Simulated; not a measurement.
# Ti2O6BaSm, PBE: a self-consistent calculation at fixed positions

Program: an electronic-structure code (development build), plane waves with its own PAW datasets. The cell is a known structure type with other elements put in, at an estimated volume. It was generated, and needn't be a real material.

## Input

Lengths are in Å, energies in eV and positions fractional. Keys for the starting density, mixing and convergence are left out.

```yaml
crystal:
  lattice:
    - [3.98708125, 0.0, 0.0]
    - [0.0, 3.98708125, 0.0]
    - [0.0, 0.0, 7.78563114]
  atoms:
    - { symbol: Ti, position: [0.5, 0.5, 0.25] }
    - { symbol: Ti, position: [0.5, 0.5, 0.75] }
    - { symbol: O, position: [0.5, 0.0, 0.2217] }
    - { symbol: O, position: [0.0, 0.5, 0.2217] }
    - { symbol: O, position: [0.5, 0.0, 0.7783] }
    - { symbol: O, position: [0.0, 0.5, 0.7783] }
    - { symbol: Ba, position: [0.0, 0.0, 0.0] }
    - { symbol: Sm, position: [0.0, 0.0, 0.5] }
    - { symbol: O, position: [0.5, 0.5, 0.0] }
    - { symbol: O, position: [0.5, 0.5, 0.5] }
kpoints:
  mp_grid: { grid: [5, 5, 3], shift: [0.5, 0.5, 0.0] }
magnetization:
  spin_polarized: true
scf:
  occupations: { method: gaussian, width: 0.1836 }
hamiltonian:
  pseudopotentials: { kind: paw }
  xc: pbe
basis:
  ecutwfc: 420
```

## Result

- Free energy: -22612.7951 eV per cell, -2261.2795 eV per atom (its zero depends on the PAW datasets)
- Energy extrapolated to zero smearing: -22612.7091 eV per cell
- Valence electrons: 86
- k-points at the start of the run: 12
- Spin: collinear
- Total spin moment of the cell: about 5.9 μB

Electrons near each atom are the smooth valence density's integral over a sphere (radii in Å: Ti 1.40, O 0.95, Ba 1.40, Sm 1.40). The spheres may overlap, only waves up to 11 Å⁻¹ are summed, and the values aren't ionic charges. The spin moments are the program's own, from other spheres that don't overlap.

| Atom | Electrons | Spin moment, μB |
|---|---|---|
| Ti 1 | 11.85 | 0.05 |
| Ti 2 | 11.85 | 0.05 |
| O 3 | 5.70 | -0.01 |
| O 4 | 5.70 | -0.01 |
| O 5 | 5.70 | -0.01 |
| O 6 | 5.70 | -0.01 |
| Ba 7 | 7.55 | 0.00 |
| Sm 8 | 13.65 | 5.65 |
| O 9 | 5.73 | 0.00 |
| O 10 | 5.73 | -0.02 |

Long-wave Fourier components of the smooth valence density, as its integral over the cell times exp(-iG·r), in electrons:

| h k l | d, Å | Re | Im |
|---|---|---|---|
| 0 0 1 | 7.786 | -1.66 | 0.00 |
| 0 1 0 | 3.987 | -11.4 | 0.00 |
| 1 0 0 | 3.987 | -11.4 | 0.00 |
| 0 0 2 | 3.893 | -10.1 | 0.00 |
| 0 1 1 | 3.549 | -5.52 | 0.00 |
| 0 1 -1 | 3.549 | -5.52 | 0.00 |
| 1 0 1 | 3.549 | -5.52 | 0.00 |
| 1 0 -1 | 3.549 | -5.52 | 0.00 |
| 1 1 0 | 2.819 | 16.3 | 0.00 |
| 1 -1 0 | 2.819 | 16.3 | 0.00 |
| 0 1 2 | 2.785 | 16.1 | 0.00 |
| 0 1 -2 | 2.785 | 16.1 | 0.00 |
| 1 0 2 | 2.785 | 16.1 | 0.00 |
| 1 0 -2 | 2.785 | 16.1 | 0.00 |

This state isn't known to be the ground state. An open f shell has many self-consistent states, and a run often ends in a higher one.
